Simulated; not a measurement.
# YPd6, PBE: a self-consistent calculation at fixed positions

Program: an electronic-structure code (development build), plane waves with its own PAW datasets. The cell is a crystal's, with a point defect. It was generated, and needn't be a real material.

## Input

Lengths are in Å, energies in eV and positions fractional. Keys for the starting density, mixing and convergence are left out.

```yaml
crystal:
  lattice:
    - [4.068402, -0.069398, -3.991604]
    - [-0.024747, 4.131742, 0.044651]
    - [4.050024, 0.019904, 3.973226]
  atoms:
    - { symbol: "Y", position: [0.513381, 0.981748, 0.501209] }
    - { symbol: Pd, position: [0.253489, 0.498087, 0.724074] }
    - { symbol: Pd, position: [0.763044, 0.503016, 0.257015] }
    - { symbol: Pd, position: [0.972556, 0.029104, 0.496654] }
    - { symbol: Pd, position: [0.515416, 0.948035, 0.990513] }
    - { symbol: Pd, position: [0.225705, 0.475633, 0.226243] }
    - { symbol: Pd, position: [0.720904, 0.473785, 0.748753] }
kpoints:
  mp_grid: { grid: [3, 4, 3], shift: [0.5, 0.5, 0.0] }
magnetization:
  spin_polarized: false
scf:
  occupations: { method: fermi_dirac }
  lower_state_search: "off"
hamiltonian:
  pseudopotentials: { kind: paw }
  xc: pbe
basis:
  ecutwfc: 420
```

## Result

- Free energy: -45687.0799 eV per cell, -6526.7257 eV per atom (its zero depends on the PAW datasets)
- Energy extrapolated to zero smearing: -45686.9570 eV per cell
- Valence electrons: 119
- k-points at the start of the run: 18
- Spin: not polarised

Electrons near each atom are the smooth valence density's integral over a sphere (radii in Å: Y 1.40, Pd 1.40). The spheres may overlap, only waves up to 11 Å⁻¹ are summed, and the values aren't ionic charges.

| Atom | Electrons |
|---|---|
| Y 1 | 9.15 |
| Pd 2 | 17.24 |
| Pd 3 | 17.27 |
| Pd 4 | 17.27 |
| Pd 5 | 17.23 |
| Pd 6 | 17.16 |
| Pd 7 | 17.32 |

Long-wave Fourier components of the smooth valence density, as its integral over the cell times exp(-iG·r), in electrons:

| h k l | d, Å | Re | Im |
|---|---|---|---|
| 1 0 0 | 5.697 | -8.25 | 4.84 |
| 0 0 1 | 5.672 | -9.64 | 0.66 |
| 0 1 0 | 4.131 | -21.8 | -1.59 |
| 1 0 1 | 4.059 | -20.1 | -9.52 |
| 1 0 -1 | 3.982 | -20.5 | 5.08 |
| 1 -1 0 | 3.383 | -5.53 | 10.9 |
| 0 1 1 | 3.351 | -5.10 | 5.97 |
| 0 1 -1 | 3.328 | -5.57 | 4.85 |
| 1 1 0 | 3.307 | -5.98 | -2.88 |
| 1 -1 1 | 2.913 | -16.1 | 0.52 |
| 1 -1 -1 | 2.899 | -15.8 | -0.32 |
| 1 1 1 | 2.878 | -18.6 | 5.54 |
| 2 0 0 | 2.849 | -16.9 | -4.23 |
| 0 0 2 | 2.836 | -16.2 | -4.29 |

This state isn't known to be the ground state.
